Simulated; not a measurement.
# MnF3K, r2SCAN0: a self-consistent calculation at fixed positions

Program: an electronic-structure code (development build), plane waves with its own PAW datasets. The cell is strained, with displaced atoms. It was generated, and needn't be a real material.

## Input

Lengths are in Å, energies in eV and positions fractional. Keys for the starting density, mixing and convergence are left out.

```yaml
crystal:
  lattice:
    - [4.259751, -0.013341, 0.028357]
    - [-0.013341, 4.247719, 0.03136]
    - [0.028357, 0.03136, 4.322038]
  atoms:
    - { symbol: Mn, position: [0.546329, 0.492666, 0.5303], spin: 4.5 }
    - { symbol: F, position: [0.015824, 0.467131, 0.481823] }
    - { symbol: F, position: [0.462212, 0.0033, 0.508719] }
    - { symbol: F, position: [0.517877, 0.457963, 0.994157] }
    - { symbol: K, position: [0.984279, 0.045645, 0.985277] }
kpoints:
  mp_grid: { grid: [3, 3, 3], shift: [0, 0, 0] }
magnetization:
  spin_polarized: true
scf:
  occupations: { method: fermi_dirac }
hamiltonian:
  pseudopotentials: { kind: paw }
  xc: r2scan0
basis:
  ecutwfc: 500
```

## Result

The hybrid ran on the mesh above. Its free energy and density were then corrected to a 4×4×4 mesh, by adding the change that an r2SCAN run showed between the two meshes.

- Free energy: -7879.6563 eV per cell, -1575.9313 eV per atom (its zero depends on the PAW datasets)
- Valence electrons: 45
- k-points at the start of the run: 14
- Spin: collinear
- Total spin moment of the cell: about 5.0 μB

Electrons near each atom are the smooth valence density's integral over a sphere (radii in Å: Mn 1.40, F 0.96, K 1.40). The spheres may overlap, only waves up to 11 Å⁻¹ are summed, and the values aren't ionic charges. The spin moments are the program's own, from other spheres that don't overlap.

| Atom | Electrons | Spin moment, μB |
|---|---|---|
| Mn 1 | 14.06 | 4.19 |
| F 2 | 6.77 | 0.06 |
| F 3 | 6.76 | 0.05 |
| F 4 | 6.77 | 0.06 |
| K 5 | 7.81 | 0.00 |

Long-wave Fourier components of the smooth valence density, as its integral over the cell times exp(-iG·r), in electrons:

| h k l | d, Å | Re | Im |
|---|---|---|---|
| 0 0 1 | 4.321 | -11.7 | 2.74 |
| 1 0 0 | 4.259 | -11.3 | 2.66 |
| 0 1 0 | 4.247 | -11.8 | -5.50 |
| 1 0 1 | 3.054 | 8.54 | -2.50 |
| 0 1 1 | 3.052 | 9.68 | -1.97 |
| 1 -1 0 | 3.017 | 8.91 | -3.33 |
| 1 0 -1 | 3.014 | 9.71 | 2.63 |
| 0 1 -1 | 3.007 | 9.27 | -0.39 |
| 1 1 0 | 2.998 | 9.49 | -4.42 |
| 1 1 1 | 2.486 | 10.3 | 6.32 |
| 1 -1 -1 | 2.475 | 8.54 | 0.06 |
| 1 -1 1 | 2.473 | 10.0 | 4.94 |
| 1 1 -1 | 2.441 | 9.19 | 1.21 |
| 0 0 2 | 2.161 | 23.9 | -1.62 |

This state isn't known to be the ground state.
